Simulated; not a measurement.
# Ru4Tb2Si4, a composed functional: a self-consistent calculation at fixed positions

Program: an electronic-structure code (development build), plane waves with its own PAW datasets. The cell is strained, with displaced atoms. It was generated, and needn't be a real material.

## Input

Lengths are in Å, energies in eV and positions fractional. Keys for the starting density, mixing and convergence are left out.

```yaml
crystal:
  lattice:
    - [-2.09017, 2.091756, 4.82702]
    - [4.185546, 0.001094, 0.001783]
    - [2.092358, 6.280584, -4.828376]
  atoms:
    - { symbol: Ru, position: [0.09597, 0.247073, 0.62839] }
    - { symbol: Ru, position: [0.594, 0.21312, 0.162067] }
    - { symbol: Ru, position: [0.356685, 0.754788, 0.902599] }
    - { symbol: Ru, position: [0.844946, 0.695173, 0.368027] }
    - { symbol: Tb, position: [0.008334, 0.949195, 0.00827] }
    - { symbol: Tb, position: [0.52725, 0.066079, 0.491993] }
    - { symbol: Si, position: [0.068668, 0.352099, 0.346747] }
    - { symbol: Si, position: [0.60604, 0.364731, 0.795647] }
    - { symbol: Si, position: [0.415896, 0.692991, 0.156498] }
    - { symbol: Si, position: [0.959012, 0.600345, 0.687353] }
kpoints:
  mp_grid: { grid: [4, 5, 3], shift: [0.0, 0.5, 0.5] }
magnetization:
  spin_polarized: false
scf:
  occupations: { method: fermi_dirac }
  lower_state_search: "off"
hamiltonian:
  pseudopotentials: { kind: paw }
  xc: { exchange: pbe, correlation: pbe }
basis:
  ecutwfc: 420
```

## Result

- Free energy: -45938.3270 eV per cell, -4593.8327 eV per atom (its zero depends on the PAW datasets)
- Energy extrapolated to zero smearing: -45937.4887 eV per cell
- Valence electrons: 118
- k-points at the start of the run: 31
- Spin: not polarised

Electrons near each atom are the smooth valence density's integral over a sphere (radii in Å: Ru 1.40, Tb 1.40, Si 1.40). The spheres may overlap, only waves up to 11 Å⁻¹ are summed, and the values aren't ionic charges.

| Atom | Electrons |
|---|---|
| Ru 1 | 15.58 |
| Ru 2 | 15.55 |
| Ru 3 | 15.59 |
| Ru 4 | 15.45 |
| Tb 5 | 16.92 |
| Tb 6 | 17.00 |
| Si 7 | 3.94 |
| Si 8 | 3.46 |
| Si 9 | 5.18 |
| Si 10 | 4.37 |

Long-wave Fourier components of the smooth valence density, as its integral over the cell times exp(-iG·r), in electrons:

| h k l | d, Å | Re | Im |
|---|---|---|---|
| 0 0 1 | 7.683 | -0.74 | -5.32 |
| 1 0 0 | 5.103 | -0.11 | 2.13 |
| 1 0 -1 | 4.828 | -20.0 | -17.3 |
| 0 1 0 | 3.841 | 20.4 | -1.63 |
| 0 0 2 | 3.841 | 20.3 | 0.13 |
| 1 0 1 | 3.840 | 21.8 | -2.65 |
| 1 -1 -1 | 3.839 | 23.9 | -1.67 |
| 0 1 1 | 3.676 | 5.74 | 13.4 |
| 1 -1 0 | 3.674 | -6.48 | -8.64 |
| 1 0 -2 | 3.508 | 3.40 | -2.46 |
| 0 1 -1 | 3.237 | 4.11 | 14.7 |
| 1 -1 -2 | 3.236 | -4.49 | 1.92 |
| 0 1 2 | 2.961 | -10.2 | 0.99 |
| 1 -1 1 | 2.959 | -12.6 | 0.99 |

This state isn't known to be the ground state.
